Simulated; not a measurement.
# SiBa8Mo, RPBE: a self-consistent calculation at fixed positions

Program: an electronic-structure code (development build), plane waves with its own PAW datasets. The cell is disordered. It was generated, and needn't be a real material.

## Input

Lengths are in Å, energies in eV and positions fractional. Keys for the starting density, mixing and convergence are left out.

```yaml
crystal:
  lattice:
    - [6.962355, -1.970396, 0.23406]
    - [-0.449878, 7.442472, 0.640133]
    - [0.262899, 0.617801, 6.638525]
  atoms:
    - { symbol: Si, position: [0.971297, 0.512766, 0.205917] }
    - { symbol: Ba, position: [0.666666, 0.479481, 0.948608] }
    - { symbol: Ba, position: [0.287684, 0.152688, 0.277861] }
    - { symbol: Ba, position: [0.796563, 0.220214, 0.590737] }
    - { symbol: Ba, position: [0.473564, 0.766675, 0.632889] }
    - { symbol: Ba, position: [0.367328, 0.764361, 0.136171] }
    - { symbol: Ba, position: [0.247459, 0.269514, 0.745752] }
    - { symbol: Mo, position: [0.602235, 0.505199, 0.396778] }
    - { symbol: Ba, position: [0.002723, 0.708051, 0.536767] }
    - { symbol: Ba, position: [0.868973, 0.916349, 0.083341] }
kpoints:
  mp_grid: { grid: [3, 3, 3], shift: [0.5, 0.5, 0.5] }
magnetization:
  spin_polarized: false
scf:
  occupations: { method: methfessel_paxton, width: 0.266 }
  lower_state_search: "off"
hamiltonian:
  pseudopotentials: { kind: paw }
  xc: rpbe
basis:
  ecutwfc: 420
```

## Result

- Free energy: -53266.1421 eV per cell, -5326.6142 eV per atom (its zero depends on the PAW datasets)
- Energy extrapolated to zero smearing: -53266.1431 eV per cell
- Valence electrons: 98
- k-points at the start of the run: 14
- Spin: not polarised

Electrons near each atom are the smooth valence density's integral over a sphere (radii in Å: Si 1.40, Ba 1.40, Mo 1.40). The spheres may overlap, only waves up to 11 Å⁻¹ are summed, and the values aren't ionic charges.

| Atom | Electrons |
|---|---|
| Si 1 | 3.31 |
| Ba 2 | 7.61 |
| Ba 3 | 7.56 |
| Ba 4 | 7.54 |
| Ba 5 | 7.58 |
| Ba 6 | 7.57 |
| Ba 7 | 7.53 |
| Mo 8 | 12.66 |
| Ba 9 | 7.61 |
| Ba 10 | 7.51 |

Long-wave Fourier components of the smooth valence density, as its integral over the cell times exp(-iG·r), in electrons:

| h k l | d, Å | Re | Im |
|---|---|---|---|
| 0 1 0 | 6.932 | -12.3 | 5.00 |
| 1 0 0 | 6.804 | -10.1 | 5.41 |
| 0 0 1 | 6.530 | -10.7 | -6.08 |
| 1 -1 0 | 5.973 | 12.5 | -9.02 |
| 0 1 1 | 5.315 | 12.9 | 2.52 |
| 1 0 1 | 4.992 | 1.62 | 0.16 |
| 1 -1 -1 | 4.586 | 11.2 | 7.47 |
| 1 0 -1 | 4.473 | 3.05 | -4.42 |
| 0 1 -1 | 4.339 | 1.55 | 1.11 |
| 1 -1 1 | 4.248 | -5.89 | -0.34 |
| 1 1 0 | 4.196 | 8.00 | -11.8 |
| 1 1 1 | 3.879 | -5.19 | -0.48 |
| 1 -2 0 | 3.625 | 0.48 | 18.2 |
| 2 -1 0 | 3.570 | -1.19 | -1.66 |

This state isn't known to be the ground state.
